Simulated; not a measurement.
# ReO6Sr2Zn, PBE: a self-consistent calculation at fixed positions

Program: an electronic-structure code (development build), plane waves with its own PAW datasets. The cell is strained, with displaced atoms. It was generated, and needn't be a real material.

## Input

Lengths are in Å, energies in eV and positions fractional. Keys for the starting density, mixing and convergence are left out.

```yaml
crystal:
  lattice:
    - [0.004947, 5.663104, 0.001007]
    - [5.65776, 0.004947, 0.004544]
    - [2.828093, 2.833303, -4.053289]
  atoms:
    - { symbol: Re, position: [0.491595, 0.492588, 0.003967] }
    - { symbol: O, position: [0.259579, 0.250822, 0.478811] }
    - { symbol: O, position: [0.742346, 0.744267, 0.512601] }
    - { symbol: O, position: [0.218108, 0.2832, 0.008381] }
    - { symbol: O, position: [0.29661, 0.782254, 0.988853] }
    - { symbol: O, position: [0.77618, 0.71709, 0.996859] }
    - { symbol: O, position: [0.706468, 0.216411, 0.996748] }
    - { symbol: Sr, position: [0.743129, 0.253277, 0.505437] }
    - { symbol: Sr, position: [0.257389, 0.749911, 0.497829] }
    - { symbol: Zn, position: [0.991828, 0.998165, 0.002705] }
kpoints:
  mp_grid: { grid: [4, 4, 5], shift: [0.5, 0.5, 0.0] }
magnetization:
  spin_polarized: false
scf:
  occupations: { method: fermi_dirac }
  lower_state_search: "off"
hamiltonian:
  pseudopotentials: { kind: paw }
  xc: pbe
basis:
  ecutwfc: 420
```

## Result

- Free energy: -24686.6730 eV per cell, -2468.6673 eV per atom (its zero depends on the PAW datasets)
- Energy extrapolated to zero smearing: -24686.5762 eV per cell
- Valence electrons: 83
- k-points at the start of the run: 40
- Spin: not polarised

Electrons near each atom are the smooth valence density's integral over a sphere (radii in Å: Re 1.40, O 0.95, Sr 1.40, Zn 1.40). The spheres may overlap, only waves up to 11 Å⁻¹ are summed, and the values aren't ionic charges.

| Atom | Electrons |
|---|---|
| Re 1 | 14.25 |
| O 2 | 5.71 |
| O 3 | 5.69 |
| O 4 | 5.71 |
| O 5 | 5.69 |
| O 6 | 5.68 |
| O 7 | 5.70 |
| Sr 8 | 8.00 |
| Sr 9 | 8.00 |
| Zn 10 | 11.66 |

Long-wave Fourier components of the smooth valence density, as its integral over the cell times exp(-iG·r), in electrons:

| h k l | d, Å | Re | Im |
|---|---|---|---|
| 1 0 0 | 4.644 | -3.34 | 0.06 |
| 0 1 0 | 4.644 | -1.44 | -0.34 |
| 1 0 1 | 4.643 | -2.54 | -0.07 |
| 0 1 1 | 4.637 | -2.18 | -0.19 |
| 0 0 1 | 4.056 | 17.9 | -0.27 |
| 1 1 1 | 4.006 | 16.6 | 2.21 |
| 1 -1 0 | 3.999 | 17.0 | 0.43 |
| 1 1 0 | 2.852 | 14.7 | 0.90 |
| 1 -1 1 | 2.849 | 15.2 | -0.28 |
| 1 1 2 | 2.848 | 14.9 | 0.59 |
| 1 -1 -1 | 2.846 | 15.0 | 2.08 |
| 2 0 1 | 2.832 | 17.2 | 0.97 |
| 0 2 1 | 2.829 | 17.1 | 0.51 |
| 0 1 -1 | 2.441 | 2.55 | -0.36 |

This state isn't known to be the ground state.
